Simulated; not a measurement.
# Sr2Au2Cl2, a composed functional: a self-consistent calculation at fixed positions

Program: an electronic-structure code (development build), plane waves with its own PAW datasets. The cell is a known structure type with other elements put in, at an estimated volume. It was generated, and needn't be a real material.

## Input

Lengths are in Å, energies in eV and positions fractional. Keys for the starting density, mixing and convergence are left out.

```yaml
crystal:
  lattice:
    - [4.253215, 0.0, 0.0]
    - [0.0, 4.253215, 0.0]
    - [0.0, 0.0, 7.172604]
  atoms:
    - { symbol: Sr, position: [0.25, 0.25, 0.2015] }
    - { symbol: Sr, position: [0.75, 0.75, 0.7985] }
    - { symbol: Au, position: [0.75, 0.25, 0.0] }
    - { symbol: Au, position: [0.25, 0.75, 0.0] }
    - { symbol: Cl, position: [0.25, 0.25, 0.6429] }
    - { symbol: Cl, position: [0.75, 0.75, 0.3571] }
kpoints:
  mp_grid: { grid: [4, 4, 3], shift: [0.0, 0.0, 0.0] }
magnetization:
  spin_polarized: false
scf:
  occupations: { method: fermi_dirac }
  lower_state_search: "off"
hamiltonian:
  pseudopotentials: { kind: paw }
  xc: { exchange: { pbe: 0.54, slater: 0.46 }, correlation: pbe }
basis:
  ecutwfc: 420
```

## Result

- Free energy: -35021.5275 eV per cell, -5836.9212 eV per atom (its zero depends on the PAW datasets)
- Energy extrapolated to zero smearing: -35021.5227 eV per cell
- Valence electrons: 72
- k-points at the start of the run: 12
- Spin: not polarised

Electrons near each atom are the smooth valence density's integral over a sphere (radii in Å: Sr 1.40, Au 1.40, Cl 1.28). The spheres may overlap, only waves up to 11 Å⁻¹ are summed, and the values aren't ionic charges.

| Atom | Electrons |
|---|---|
| Sr 1 | 8.52 |
| Sr 2 | 8.52 |
| Au 3 | 18.24 |
| Au 4 | 18.24 |
| Cl 5 | 6.17 |
| Cl 6 | 6.17 |

Long-wave Fourier components of the smooth valence density, as its integral over the cell times exp(-iG·r), in electrons:

| h k l | d, Å | Re | Im |
|---|---|---|---|
| 0 0 1 | 7.173 | 32.0 | 0.00 |
| 0 1 1 | 3.658 | -3.95 | 0.00 |
| 0 1 -1 | 3.658 | 3.95 | 0.00 |
| 1 0 1 | 3.658 | -3.95 | 0.00 |
| 1 0 -1 | 3.658 | 3.95 | 0.00 |
| 0 0 2 | 3.586 | 15.9 | 0.00 |
| 1 1 0 | 3.007 | 7.16 | 0.00 |
| 1 -1 0 | 3.007 | -7.16 | 0.00 |
| 1 1 1 | 2.773 | 23.1 | 0.00 |
| 1 1 -1 | 2.773 | 23.1 | 0.00 |
| 1 -1 1 | 2.773 | -23.1 | 0.00 |
| 1 -1 -1 | 2.773 | -23.1 | 0.00 |
| 0 1 2 | 2.742 | -10.7 | 0.00 |
| 0 1 -2 | 2.742 | 10.7 | 0.00 |

This state isn't known to be the ground state.
